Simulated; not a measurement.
# LaTe, a composed functional: a self-consistent calculation at fixed positions

Program: an electronic-structure code (development build), plane waves with its own PAW datasets. The cell is a known structure type with other elements put in, then strained and with its atoms displaced. It was generated, and needn't be a real material.

## Input

Lengths are in Å, energies in eV and positions fractional. Keys for the starting density, mixing and convergence are left out.

```yaml
crystal:
  lattice:
    - [0.037418, 3.311424, 3.327998]
    - [3.395793, 0.02031, 3.345107]
    - [3.347209, 3.279949, 0.068893]
  atoms:
    - { symbol: La, position: [0.951713, 0.041025, 0.060702] }
    - { symbol: Te, position: [0.543946, 0.566972, 0.433827] }
kpoints:
  mp_grid: { grid: [3, 3, 3], shift: [0, 0, 0] }
magnetization:
  spin_polarized: false
scf:
  occupations: { method: fermi_dirac }
hamiltonian:
  pseudopotentials: { kind: paw }
  xc: { exchange: pbesol, correlation: pbesol, exx: { coeff: 0.207 } }
basis:
  ecutwfc: 420
```

## Result

The hybrid ran on the mesh above. Its free energy and density were then corrected to a 5×5×5 mesh, by adding the change that a PBEsol run showed between the two meshes.

- Free energy: -13110.2188 eV per cell, -6555.1094 eV per atom (its zero depends on the PAW datasets)
- Valence electrons: 27
- k-points at the start of the run: 14
- Spin: not polarised

Electrons near each atom are the smooth valence density's integral over a sphere (radii in Å: La 1.40, Te 1.40). The spheres may overlap, only waves up to 11 Å⁻¹ are summed, and the values aren't ionic charges.

| Atom | Electrons |
|---|---|
| La 1 | 8.16 |
| Te 2 | 14.26 |

Long-wave Fourier components of the smooth valence density, as its integral over the cell times exp(-iG·r), in electrons:

| h k l | d, Å | Re | Im |
|---|---|---|---|
| 1 1 1 | 3.874 | -5.67 | 1.31 |
| 0 1 0 | 3.842 | -4.98 | 3.23 |
| 1 0 0 | 3.817 | -5.57 | 4.79 |
| 0 0 1 | 3.768 | -5.16 | -6.62 |
| 0 1 1 | 3.352 | 14.0 | -2.85 |
| 1 1 0 | 3.301 | 12.3 | -6.29 |
| 1 0 1 | 3.285 | 14.6 | 1.05 |
| 1 2 1 | 2.383 | 7.63 | -6.13 |
| 1 -1 0 | 2.350 | 9.25 | 2.32 |
| 2 1 1 | 2.347 | 8.53 | -3.94 |
| 1 1 2 | 2.342 | 9.00 | -0.56 |
| 1 0 -1 | 2.322 | 7.36 | -3.16 |
| 0 1 -1 | 2.310 | 7.04 | -5.05 |
| 1 2 2 | 2.030 | -4.90 | 0.48 |

This state isn't known to be the ground state.
